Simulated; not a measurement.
# Ag2Sc2O4, a composed functional: a self-consistent calculation at fixed positions

Program: an electronic-structure code (development build), plane waves with its own PAW datasets. The cell is strained, with displaced atoms. It was generated, and needn't be a real material.

## Input

Lengths are in Å, energies in eV and positions fractional. Keys for the starting density, mixing and convergence are left out.

```yaml
crystal:
  lattice:
    - [1.5749, 2.799832, -0.013535]
    - [-1.570124, 2.797075, -0.032026]
    - [0.070841, -0.100779, 12.036885]
  atoms:
    - { symbol: Ag, position: [0.26973, 0.362413, 0.238129] }
    - { symbol: Ag, position: [0.694099, 0.650516, 0.735603] }
    - { symbol: Sc, position: [0.010994, 0.946032, 0.001651] }
    - { symbol: Sc, position: [0.993333, 0.029081, 0.500651] }
    - { symbol: O, position: [0.397904, 0.329806, 0.06755] }
    - { symbol: O, position: [0.695528, 0.690173, 0.586842] }
    - { symbol: O, position: [0.346821, 0.329562, 0.411827] }
    - { symbol: O, position: [0.643041, 0.691683, 0.914956] }
kpoints:
  mp_grid: { grid: [7, 7, 2], shift: [0.5, 0.0, 0.5] }
magnetization:
  spin_polarized: false
scf:
  occupations: { method: fermi_dirac }
  lower_state_search: "off"
hamiltonian:
  pseudopotentials: { kind: paw }
  xc: { exchange: r2scan, correlation: pbesol }
basis:
  ecutwfc: 500
```

## Result

- Free energy: -21801.0623 eV per cell, -2725.1328 eV per atom (its zero depends on the PAW datasets)
- Energy extrapolated to zero smearing: -21801.0623 eV per cell
- Valence electrons: 84
- k-points at the start of the run: 49
- Spin: not polarised

Electrons near each atom are the smooth valence density's integral over a sphere (radii in Å: Ag 1.40, Sc 1.40, O 0.95). The spheres may overlap, only waves up to 11 Å⁻¹ are summed, and the values aren't ionic charges.

| Atom | Electrons |
|---|---|
| Ag 1 | 18.09 |
| Ag 2 | 18.49 |
| Sc 3 | 10.60 |
| Sc 4 | 10.01 |
| O 5 | 5.90 |
| O 6 | 5.92 |
| O 7 | 5.77 |
| O 8 | 5.78 |

Long-wave Fourier components of the smooth valence density, as the integral over the cell of the density times exp(-iG·r), in electrons:

| h k l | d, Å | Re | Im |
|---|---|---|---|
| 0 0 1 | 12.035 | 0.14 | 0.48 |
| 0 0 2 | 6.018 | -3.36 | -4.97 |
| 0 0 3 | 4.012 | 2.90 | 0.27 |
| 0 0 4 | 3.009 | 28.4 | 7.18 |
| 1 1 0 | 2.798 | -11.2 | 1.30 |
| 1 0 0 | 2.744 | -3.93 | 0.51 |
| 0 1 0 | 2.739 | -10.6 | 1.92 |
| 1 1 -1 | 2.736 | -23.6 | 3.95 |
| 1 1 1 | 2.716 | 27.1 | 3.52 |
| 0 1 -1 | 2.682 | 25.3 | 0.17 |
| 1 0 1 | 2.676 | -30.6 | -4.35 |
| 1 0 -1 | 2.674 | 26.9 | -0.44 |
| 0 1 1 | 2.661 | -25.6 | 2.27 |
| 1 1 -2 | 2.553 | 20.5 | 1.19 |

This state isn't known to be the ground state.
